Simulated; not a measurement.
# EuNaS2, LDA: a self-consistent calculation at fixed positions

Program: an electronic-structure code (development build), plane waves with its own PAW datasets. The cell is a known structure type with other elements put in, then strained and with its atoms displaced. It was generated, and needn't be a real material.

## Input

Lengths are in Å, energies in eV and positions fractional. Keys for the starting density, mixing and convergence are left out.

```yaml
crystal:
  lattice:
    - [3.79705, -0.009797, 0.006812]
    - [-1.907009, 3.263207, -0.008249]
    - [-1.889262, 1.081076, 6.744774]
  atoms:
    - { symbol: Eu, position: [0.472507, 0.451692, 0.522801] }
    - { symbol: Na, position: [0.972914, 0.985428, 0.00722] }
    - { symbol: S, position: [0.265688, 0.783662, 0.699376] }
    - { symbol: S, position: [0.786493, 0.24249, 0.287944] }
kpoints:
  mp_grid: { grid: [6, 6, 3], shift: [0.5, 0.0, 0.0] }
magnetization:
  spin_polarized: false
scf:
  occupations: { method: fermi_dirac }
  lower_state_search: "off"
hamiltonian:
  pseudopotentials: { kind: paw }
  xc: lda
basis:
  ecutwfc: 420
```

## Result

- Free energy: -11771.5027 eV per cell, -2942.8757 eV per atom (its zero depends on the PAW datasets)
- Energy extrapolated to zero smearing: -11771.1378 eV per cell
- Valence electrons: 38
- k-points at the start of the run: 54
- Spin: not polarised

Electrons near each atom are the smooth valence density's integral over a sphere (radii in Å: Eu 1.40, Na 1.40, S 1.32). The spheres may overlap, only waves up to 11 Å⁻¹ are summed, and the values aren't ionic charges.

| Atom | Electrons |
|---|---|
| Eu 1 | 15.17 |
| Na 2 | 8.27 |
| S 3 | 5.62 |
| S 4 | 5.39 |

Long-wave Fourier components of the smooth valence density, as its integral over the cell times exp(-iG·r), in electrons:

| h k l | d, Å | Re | Im |
|---|---|---|---|
| 0 0 1 | 6.750 | -9.29 | 1.58 |
| 0 0 2 | 3.375 | 11.7 | -4.12 |
| 1 -1 -1 | 3.243 | -2.96 | 0.67 |
| 1 0 0 | 3.232 | -2.96 | -0.70 |
| 0 1 0 | 3.218 | -2.13 | -2.51 |
| 1 -1 0 | 3.131 | 11.0 | -0.31 |
| 1 0 -1 | 3.113 | 10.6 | 5.72 |
| 0 1 1 | 3.099 | 10.9 | 2.15 |
| 1 -1 -2 | 2.752 | 19.2 | 1.76 |
| 1 0 1 | 2.751 | 19.4 | 0.51 |
| 0 1 -1 | 2.744 | 18.4 | 4.15 |
| 1 -1 1 | 2.558 | 0.10 | 2.34 |
| 1 0 -2 | 2.544 | 0.45 | -2.47 |
| 0 1 2 | 2.535 | -0.36 | -0.17 |

This state isn't known to be the ground state.
